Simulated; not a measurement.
# PdMn3N, r2SCAN: a self-consistent calculation at fixed positions

Program: an electronic-structure code (development build), plane waves with its own PAW datasets. The cell is strained, with displaced atoms. It was generated, and needn't be a real material.

## Input

Lengths are in Å, energies in eV and positions fractional. Keys for the starting density, mixing and convergence are left out.

```yaml
crystal:
  lattice:
    - [4.00855, 0.010047, -0.012088]
    - [0.010047, 3.929628, 0.01004]
    - [-0.012088, 0.01004, 3.941082]
  atoms:
    - { symbol: Pd, position: [0.995856, 0.008752, 0.999098] }
    - { symbol: Mn, position: [0.00689, 0.51718, 0.506131] }
    - { symbol: Mn, position: [0.483839, 0.994451, 0.502834] }
    - { symbol: Mn, position: [0.499291, 0.508666, 0.994489] }
    - { symbol: "N", position: [0.490221, 0.511108, 0.513673] }
kpoints:
  mp_grid: { grid: [5, 5, 5], shift: [0.5, 0.0, 0.5] }
magnetization:
  spin_polarized: false
scf:
  occupations: { method: fermi_dirac }
  lower_state_search: "off"
hamiltonian:
  pseudopotentials: { kind: paw }
  xc: r2scan
basis:
  ecutwfc: 500
```

## Result

- Free energy: -19080.5596 eV per cell, -3816.1119 eV per atom (its zero depends on the PAW datasets)
- Energy extrapolated to zero smearing: -19080.4246 eV per cell
- Valence electrons: 68
- k-points at the start of the run: 63
- Spin: not polarised

Electrons near each atom are the smooth valence density's integral over a sphere (radii in Å: Pd 1.40, Mn 1.40, N 1.02). The spheres may overlap, only waves up to 11 Å⁻¹ are summed, and the values aren't ionic charges.

| Atom | Electrons |
|---|---|
| Pd 1 | 17.32 |
| Mn 2 | 14.73 |
| Mn 3 | 14.83 |
| Mn 4 | 14.82 |
| N 5 | 5.13 |

Long-wave Fourier components of the smooth valence density, as its integral over the cell times exp(-iG·r), in electrons:

| h k l | d, Å | Re | Im |
|---|---|---|---|
| 1 0 0 | 4.008 | -1.89 | -1.69 |
| 0 0 1 | 3.941 | -1.92 | 1.51 |
| 0 1 0 | 3.930 | -1.87 | 1.88 |
| 1 0 -1 | 2.819 | 4.10 | 2.26 |
| 1 1 0 | 2.813 | 4.38 | -0.70 |
| 1 0 1 | 2.802 | 4.17 | 1.53 |
| 1 -1 0 | 2.799 | 4.12 | 0.61 |
| 0 1 1 | 2.790 | 3.99 | -2.48 |
| 0 1 -1 | 2.776 | 4.12 | -0.94 |
| 1 -1 -1 | 2.291 | 31.7 | 1.88 |
| 1 1 -1 | 2.290 | 31.5 | -0.89 |
| 1 1 1 | 2.289 | 31.5 | -0.68 |
| 1 -1 1 | 2.273 | 31.4 | 2.06 |
| 2 0 0 | 2.004 | 31.7 | 1.55 |

This state isn't known to be the ground state.
